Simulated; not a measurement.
# Pb3Yb, HSE06: a self-consistent calculation at fixed positions

Program: an electronic-structure code (development build), plane waves with its own PAW datasets. The cell is strained, with displaced atoms. It was generated, and needn't be a real material.

## Input

Lengths are in Å, energies in eV and positions fractional. Keys for the starting density, mixing and convergence are left out.

```yaml
crystal:
  lattice:
    - [4.917215, -0.037959, 0.054575]
    - [-0.037959, 4.831037, -0.040876]
    - [0.054575, -0.040876, 4.849487]
  atoms:
    - { symbol: Pb, position: [0.096377, 0.491464, 0.51008] }
    - { symbol: Pb, position: [0.467238, 0.962485, 0.513002] }
    - { symbol: Pb, position: [0.510291, 0.50914, 0.044822] }
    - { symbol: Yb, position: [0.077691, 0.995302, 0.878922], spin: 1.0 }
kpoints:
  mp_grid: { grid: [2, 2, 2], shift: [0, 0, 0] }
magnetization:
  spin_polarized: true
scf:
  occupations: { method: fermi_dirac, width: 0.0272 }
hamiltonian:
  pseudopotentials: { kind: paw }
  xc: hse06
basis:
  ecutwfc: 420
```

## Result

The hybrid ran on the mesh above. Its free energy and density were then corrected to a 4×4×4 mesh, by adding the change that a PBE run showed between the two meshes.

- Free energy: -49523.2735 eV per cell, -12380.8184 eV per atom (its zero depends on the PAW datasets)
- Valence electrons: 66
- k-points at the start of the run: 8
- Spin: collinear
- Total spin moment of the cell: about 0.2 μB

Electrons near each atom are the smooth valence density's integral over a sphere (radii in Å: Pb 1.40, Yb 1.40). The spheres may overlap, only waves up to 11 Å⁻¹ are summed, and the values aren't ionic charges. The spin moments are the program's own, from other spheres that don't overlap.

| Atom | Electrons | Spin moment, μB |
|---|---|---|
| Pb 1 | 12.17 | 0.04 |
| Pb 2 | 12.20 | 0.03 |
| Pb 3 | 12.07 | 0.00 |
| Yb 4 | 22.26 | 0.02 |

Long-wave Fourier components of the smooth valence density, as its integral over the cell times exp(-iG·r), in electrons:

| h k l | d, Å | Re | Im |
|---|---|---|---|
| 1 0 0 | 4.916 | 5.50 | -17.2 |
| 0 0 1 | 4.848 | 3.56 | 12.6 |
| 0 1 0 | 4.830 | 9.24 | 3.14 |
| 1 0 1 | 3.491 | 10.9 | 14.2 |
| 1 -1 0 | 3.472 | 8.63 | -3.41 |
| 0 1 -1 | 3.450 | 5.20 | -15.5 |
| 1 1 0 | 3.419 | 9.34 | -8.10 |
| 1 0 -1 | 3.414 | -2.01 | -11.8 |
| 0 1 1 | 3.394 | 4.45 | 14.0 |
| 1 -1 1 | 2.860 | 34.8 | -3.65 |
| 1 1 1 | 2.799 | 33.7 | 0.46 |
| 1 1 -1 | 2.789 | 24.2 | -13.5 |
| 1 -1 -1 | 2.787 | 23.7 | -16.7 |
| 2 0 0 | 2.458 | 21.3 | -16.0 |

This state isn't known to be the ground state.
